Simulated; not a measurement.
# Sr2Se2As2F2, r2SCAN with spin-orbit coupling: a self-consistent calculation at fixed positions

Program: an electronic-structure code (development build), plane waves with its own PAW datasets. The cell is a known structure type with other elements put in, at an estimated volume. It was generated, and needn't be a real material.

## Input

Lengths are in Å, energies in eV and positions fractional. Keys for the starting density, mixing and convergence are left out.

```yaml
crystal:
  lattice:
    - [4.210972, 0.0, 0.0]
    - [0.0, 4.210972, 0.0]
    - [0.0, 0.0, 9.217091]
  atoms:
    - { symbol: Sr, position: [0.25, 0.25, 0.1677] }
    - { symbol: Sr, position: [0.75, 0.75, 0.8323] }
    - { symbol: Se, position: [0.25, 0.25, 0.6648] }
    - { symbol: Se, position: [0.75, 0.75, 0.3352] }
    - { symbol: As, position: [0.25, 0.75, 0.0] }
    - { symbol: As, position: [0.75, 0.25, 0.0] }
    - { symbol: F, position: [0.25, 0.75, 0.5] }
    - { symbol: F, position: [0.75, 0.25, 0.5] }
kpoints:
  mp_grid: { grid: [4, 4, 2], shift: [0.0, 0.0, 0.5] }
magnetization:
  noncollinear: true
  spin_orbit: true
scf:
  occupations: { method: cold, width: 0.1313 }
hamiltonian:
  pseudopotentials: { kind: paw_fr }
  xc: r2scan
basis:
  ecutwfc: 500
```

## Result

- Free energy: -29388.3243 eV per cell, -3673.5405 eV per atom (its zero depends on the PAW datasets)
- Energy extrapolated to zero smearing: -29388.3148 eV per cell
- Valence electrons: 96
- k-points at the start of the run: 6
- Spin: spinor wavefunctions, with every site's spin moment under 0.01 μB

Electrons near each atom are the smooth valence density's integral over a sphere (radii in Å: Sr 1.40, Se 1.40, As 1.40, F 0.96). The spheres may overlap, only waves up to 11 Å⁻¹ are summed, and the values aren't ionic charges.

| Atom | Electrons |
|---|---|
| Sr 1 | 8.38 |
| Sr 2 | 8.38 |
| Se 3 | 14.59 |
| Se 4 | 14.59 |
| As 5 | 14.30 |
| As 6 | 14.30 |
| F 7 | 6.56 |
| F 8 | 6.56 |

Long-wave Fourier components of the smooth valence density, as its integral over the cell times exp(-iG·r), in electrons:

| h k l | d, Å | Re | Im |
|---|---|---|---|
| 0 0 1 | 9.217 | 8.13 | 0.00 |
| 0 0 2 | 4.609 | 17.9 | 0.00 |
| 0 1 1 | 3.830 | 11.0 | 0.00 |
| 0 1 -1 | 3.830 | -11.0 | 0.00 |
| 1 0 1 | 3.830 | 11.0 | 0.00 |
| 1 0 -1 | 3.830 | -11.0 | 0.00 |
| 0 1 2 | 3.109 | -27.7 | 0.00 |
| 0 1 -2 | 3.109 | 27.7 | 0.00 |
| 1 0 2 | 3.109 | -27.7 | 0.00 |
| 1 0 -2 | 3.109 | 27.7 | 0.00 |
| 0 0 3 | 3.072 | 21.6 | 0.00 |
| 1 1 0 | 2.978 | 0.52 | 0.00 |
| 1 -1 0 | 2.978 | -0.52 | 0.00 |
| 1 1 1 | 2.833 | 15.0 | 0.00 |

A later search on this cell and these settings reached a state 71 meV per atom lower, so the state above isn't the ground state.
